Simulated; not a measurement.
# Sb4As2S4, r2SCAN: a self-consistent calculation at fixed positions

Program: an electronic-structure code (development build), plane waves with its own PAW datasets. The cell is strained, with displaced atoms. It was generated, and needn't be a real material.

## Input

Lengths are in Å, energies in eV and positions fractional. Keys for the starting density, mixing and convergence are left out.

```yaml
crystal:
  lattice:
    - [0.093562, 4.004279, 0.090283]
    - [5.473615, -1.875114, -0.111392]
    - [0.137583, 1.743409, -11.628662]
  atoms:
    - { symbol: Sb, position: [0.926467, 0.71361, 0.827384] }
    - { symbol: Sb, position: [0.06151, 0.274725, 0.17071] }
    - { symbol: Sb, position: [0.824521, 0.226255, 0.607588] }
    - { symbol: Sb, position: [0.187429, 0.776953, 0.39557] }
    - { symbol: As, position: [0.372903, 0.779229, 0.994004] }
    - { symbol: As, position: [0.584865, 0.233934, 0.021666] }
    - { symbol: S, position: [0.206561, 0.176713, 0.763746] }
    - { symbol: S, position: [0.782485, 0.811643, 0.241192] }
    - { symbol: S, position: [0.603291, 0.791559, 0.592964] }
    - { symbol: S, position: [0.429655, 0.223371, 0.411135] }
kpoints:
  mp_grid: { grid: [5, 3, 2], shift: [0.0, 0.0, 0.5] }
magnetization:
  spin_polarized: false
scf:
  occupations: { method: fermi_dirac, width: 0.0724 }
  lower_state_search: "off"
hamiltonian:
  pseudopotentials: { kind: paw }
  xc: r2scan
basis:
  ecutwfc: 500
```

## Result

- Free energy: -39350.2837 eV per cell, -3935.0284 eV per atom (its zero depends on the PAW datasets)
- Energy extrapolated to zero smearing: -39350.2832 eV per cell
- Valence electrons: 114
- k-points at the start of the run: 15
- Spin: not polarised

Electrons near each atom are the smooth valence density's integral over a sphere (radii in Å: Sb 1.40, As 1.40, S 1.32). The spheres may overlap, only waves up to 11 Å⁻¹ are summed, and the values aren't ionic charges.

| Atom | Electrons |
|---|---|
| Sb 1 | 12.87 |
| Sb 2 | 12.95 |
| Sb 3 | 12.89 |
| Sb 4 | 12.85 |
| As 5 | 13.88 |
| As 6 | 14.00 |
| S 7 | 5.23 |
| S 8 | 5.23 |
| S 9 | 5.27 |
| S 10 | 5.23 |

Long-wave Fourier components of the smooth valence density, as its integral over the cell times exp(-iG·r), in electrons:

| h k l | d, Å | Re | Im |
|---|---|---|---|
| 0 0 1 | 11.663 | 11.1 | -1.00 |
| 0 0 2 | 5.831 | 12.4 | -2.64 |
| 0 1 0 | 5.515 | 8.71 | -0.34 |
| 0 1 1 | 5.027 | -7.90 | -0.73 |
| 0 1 -1 | 4.945 | 2.14 | 0.10 |
| 0 1 2 | 4.050 | -30.3 | -0.57 |
| 0 1 -2 | 3.965 | 38.0 | 0.98 |
| 0 0 3 | 3.888 | 9.30 | -3.84 |
| 1 0 0 | 3.788 | 5.35 | -1.28 |
| 1 0 1 | 3.745 | -23.4 | -0.68 |
| 1 -1 0 | 3.686 | -19.2 | -2.48 |
| 1 -1 1 | 3.630 | 4.92 | -1.93 |
| 1 0 -1 | 3.476 | 2.36 | -3.81 |
| 1 -1 -1 | 3.409 | -8.43 | -3.52 |

This state isn't known to be the ground state.
